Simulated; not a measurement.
# Ca8B2, r2SCAN: a self-consistent calculation at fixed positions

Program: an electronic-structure code (development build), plane waves with its own PAW datasets. The cell is a known structure type with other elements put in, then strained and with its atoms displaced. It was generated, and needn't be a real material.

## Input

Lengths are in Å, energies in eV and positions fractional. Keys for the starting density, mixing and convergence are left out.

```yaml
crystal:
  lattice:
    - [4.727676, 0.143079, -0.043909]
    - [0.143079, 4.842918, -0.143013]
    - [-0.091884, -0.299271, 10.052782]
  atoms:
    - { symbol: Ca, position: [0.996742, 0.005601, 0.007394] }
    - { symbol: Ca, position: [0.491015, 0.507096, 0.000791] }
    - { symbol: Ca, position: [0.000532, 0.495226, 0.484103] }
    - { symbol: Ca, position: [0.503807, 0.990374, 0.521657] }
    - { symbol: B, position: [0.023465, 0.497978, 0.169757] }
    - { symbol: B, position: [0.491896, 0.006953, 0.835675] }
    - { symbol: Ca, position: [0.999885, 0.00251, 0.303394] }
    - { symbol: Ca, position: [0.49002, 0.502803, 0.303086] }
    - { symbol: Ca, position: [0.50324, 0.497432, 0.685175] }
    - { symbol: Ca, position: [0.98021, 0.985263, 0.696715] }
kpoints:
  mp_grid: { grid: [4, 4, 2], shift: [0.0, 0.5, 0.5] }
magnetization:
  spin_polarized: false
scf:
  occupations: { method: fermi_dirac }
  lower_state_search: "off"
hamiltonian:
  pseudopotentials: { kind: paw }
  xc: r2scan
basis:
  ecutwfc: 500
```

## Result

- Free energy: -14878.8726 eV per cell, -1487.8873 eV per atom (its zero depends on the PAW datasets)
- Energy extrapolated to zero smearing: -14878.7394 eV per cell
- Valence electrons: 86
- k-points at the start of the run: 16
- Spin: not polarised

Electrons near each atom are the smooth valence density's integral over a sphere (radii in Å: Ca 1.40, B 1.15). The spheres may overlap, only waves up to 11 Å⁻¹ are summed, and the values aren't ionic charges.

| Atom | Electrons |
|---|---|
| Ca 1 | 8.47 |
| Ca 2 | 8.46 |
| Ca 3 | 8.76 |
| Ca 4 | 8.77 |
| B 5 | 2.47 |
| B 6 | 2.42 |
| Ca 7 | 8.64 |
| Ca 8 | 8.67 |
| Ca 9 | 8.66 |
| Ca 10 | 8.66 |

Long-wave Fourier components of the smooth valence density, as its integral over the cell times exp(-iG·r), in electrons:

| h k l | d, Å | Re | Im |
|---|---|---|---|
| 0 0 1 | 10.039 | -9.95 | -0.44 |
| 0 0 2 | 5.019 | 4.52 | -2.11 |
| 0 1 0 | 4.830 | -0.05 | 0.74 |
| 1 0 0 | 4.721 | -0.05 | 0.01 |
| 0 1 -1 | 4.455 | 1.13 | -6.02 |
| 1 0 -1 | 4.298 | 2.02 | 4.88 |
| 0 1 1 | 4.256 | 0.04 | 5.09 |
| 1 0 1 | 4.246 | -1.25 | -6.54 |
| 0 1 -2 | 3.587 | -1.08 | -0.56 |
| 1 1 0 | 3.480 | 21.4 | 1.34 |
| 1 0 -2 | 3.466 | -1.29 | -0.30 |
| 1 0 2 | 3.412 | 0.12 | -0.22 |
| 0 1 2 | 3.383 | -0.13 | 0.16 |
| 0 0 3 | 3.346 | 18.1 | 1.03 |

This state isn't known to be the ground state.
